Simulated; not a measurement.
# O4CaGeLi2, HSE06: a self-consistent calculation at fixed positions

Program: an electronic-structure code (development build), plane waves with its own PAW datasets. The cell is strained, with displaced atoms. It was generated, and needn't be a real material.

## Input

Lengths are in Å, energies in eV and positions fractional. Keys for the starting density, mixing and convergence are left out.

```yaml
crystal:
  lattice:
    - [-2.525081, 2.65151, 3.335561]
    - [2.491524, -2.538736, 3.221491]
    - [2.515146, 2.528801, -3.247649]
  atoms:
    - { symbol: O, position: [0.352428, 0.377478, 0.412631] }
    - { symbol: O, position: [0.652908, 0.050411, 0.008127] }
    - { symbol: O, position: [0.955594, 0.965844, 0.616993] }
    - { symbol: O, position: [0.028568, 0.643202, 0.997675] }
    - { symbol: Ca, position: [0.482438, 0.492779, 0.001577] }
    - { symbol: Ge, position: [0.00685, 0.019682, 0.007079] }
    - { symbol: Li, position: [0.740033, 0.261087, 0.497755] }
    - { symbol: Li, position: [0.238563, 0.743449, 0.496643] }
kpoints:
  mp_grid: { grid: [3, 3, 3], shift: [0, 0, 0] }
magnetization:
  spin_polarized: false
scf:
  occupations: { method: fermi_dirac }
hamiltonian:
  pseudopotentials: { kind: paw }
  xc: hse06
basis:
  ecutwfc: 420
```

## Result

The hybrid ran on the mesh above. Its free energy and density were then corrected to a 4×5×5 mesh, by adding the change that a PBE run showed between the two meshes.

- Free energy: -8799.9152 eV per cell, -1099.9894 eV per atom (its zero depends on the PAW datasets)
- Valence electrons: 54
- k-points at the start of the run: 14
- Spin: not polarised

Electrons near each atom are the smooth valence density's integral over a sphere (radii in Å: O 0.95, Ca 1.40, Ge 1.40, Li 1.40). The spheres may overlap, only waves up to 11 Å⁻¹ are summed, and the values aren't ionic charges.

| Atom | Electrons |
|---|---|
| O 1 | 5.82 |
| O 2 | 5.81 |
| O 3 | 5.88 |
| O 4 | 5.78 |
| Ca 5 | 8.48 |
| Ge 6 | 15.17 |
| Li 7 | 3.90 |
| Li 8 | 4.00 |

Long-wave Fourier components of the smooth valence density, as the integral over the cell of the density times exp(-iG·r), in electrons:

| h k l | d, Å | Re | Im |
|---|---|---|---|
| 1 0 0 | 4.132 | 8.15 | -0.61 |
| 1 0 -1 | 3.998 | 8.04 | -0.18 |
| 0 1 -1 | 3.997 | 8.10 | -1.58 |
| 0 1 0 | 3.959 | 6.69 | -1.69 |
| 1 -1 0 | 3.606 | 14.8 | 1.73 |
| 0 0 1 | 3.593 | 14.7 | -0.02 |
| 1 1 -1 | 3.277 | 4.30 | -0.44 |
| 1 -1 1 | 2.589 | 4.56 | 0.70 |
| 1 -1 -1 | 2.503 | 3.87 | -0.06 |
| 2 0 -1 | 2.464 | 16.8 | -11.7 |
| 1 1 0 | 2.441 | 16.3 | 12.4 |
| 1 1 -2 | 2.402 | 14.7 | 12.9 |
| 0 2 -1 | 2.388 | 14.7 | -13.9 |
| 2 -1 0 | 2.197 | 2.55 | -7.57 |

This state isn't known to be the ground state.
